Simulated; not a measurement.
# Sr2Ni2FO3, BLYP: a self-consistent calculation at fixed positions

Program: an electronic-structure code (development build), plane waves with its own PAW datasets. The cell is a crystal's, with a point defect. It was generated, and needn't be a real material.

## Input

Lengths are in Å, energies in eV and positions fractional. Keys for the starting density, mixing and convergence are left out.

```yaml
crystal:
  lattice:
    - [3.606811, 0.004731, 0.025502]
    - [1.792596, -8.042016, -0.054155]
    - [-0.027881, -0.032018, -3.873663]
  atoms:
    - { symbol: Sr, position: [0.332118, 0.338294, 0.749262] }
    - { symbol: Sr, position: [0.664299, 0.656487, 0.256783] }
    - { symbol: Ni, position: [0.066368, 0.877722, 0.760278] }
    - { symbol: Ni, position: [0.935795, 0.123641, 0.266225] }
    - { symbol: F, position: [0.935229, 0.110155, 0.747741] }
    - { symbol: O, position: [0.066355, 0.885335, 0.243551] }
    - { symbol: O, position: [0.173883, 0.639582, 0.765811] }
    - { symbol: O, position: [0.811144, 0.369735, 0.245954] }
kpoints:
  mp_grid: { grid: [5, 3, 5], shift: [0.0, 0.0, 0.0] }
magnetization:
  spin_polarized: false
scf:
  occupations: { method: fermi_dirac }
  lower_state_search: "off"
hamiltonian:
  pseudopotentials: { kind: paw }
  xc: blyp
total_charge: -1
basis:
  ecutwfc: 420
```

## Result

- Free energy: -21322.1068 eV per cell, -2665.2633 eV per atom (its zero depends on the PAW datasets)
- Energy extrapolated to zero smearing: -21322.0670 eV per cell
- Valence electrons: 82
- k-points at the start of the run: 38
- Spin: not polarised

Electrons near each atom are the smooth valence density's integral over a sphere (radii in Å: Sr 1.40, Ni 1.38, F 0.96, O 0.95). The spheres may overlap, only waves up to 11 Å⁻¹ are summed, and the values aren't ionic charges.

| Atom | Electrons |
|---|---|
| Sr 1 | 8.22 |
| Sr 2 | 8.26 |
| Ni 3 | 18.39 |
| Ni 4 | 18.27 |
| F 5 | 6.84 |
| O 6 | 5.74 |
| O 7 | 5.71 |
| O 8 | 5.71 |

Long-wave Fourier components of the smooth valence density, as its integral over the cell times exp(-iG·r), in electrons:

| h k l | d, Å | Re | Im |
|---|---|---|---|
| 0 1 0 | 8.043 | 17.1 | -0.46 |
| 0 2 0 | 4.022 | -3.92 | -0.96 |
| 0 0 1 | 3.873 | -0.07 | 0.75 |
| 1 0 0 | 3.521 | 35.0 | 0.28 |
| 1 1 0 | 3.517 | 36.3 | -0.56 |
| 0 1 1 | 3.512 | -12.1 | 3.21 |
| 0 1 -1 | 3.467 | 11.0 | 0.75 |
| 1 -1 0 | 2.996 | 15.2 | 0.04 |
| 1 2 0 | 2.989 | 17.3 | -0.36 |
| 0 2 1 | 2.813 | -16.1 | 2.18 |
| 0 2 -1 | 2.767 | 16.0 | 2.35 |
| 0 3 0 | 2.681 | -7.62 | -0.93 |
| 1 0 -1 | 2.628 | -20.8 | -2.59 |
| 1 1 -1 | 2.617 | 20.8 | 0.52 |

This state isn't known to be the ground state.
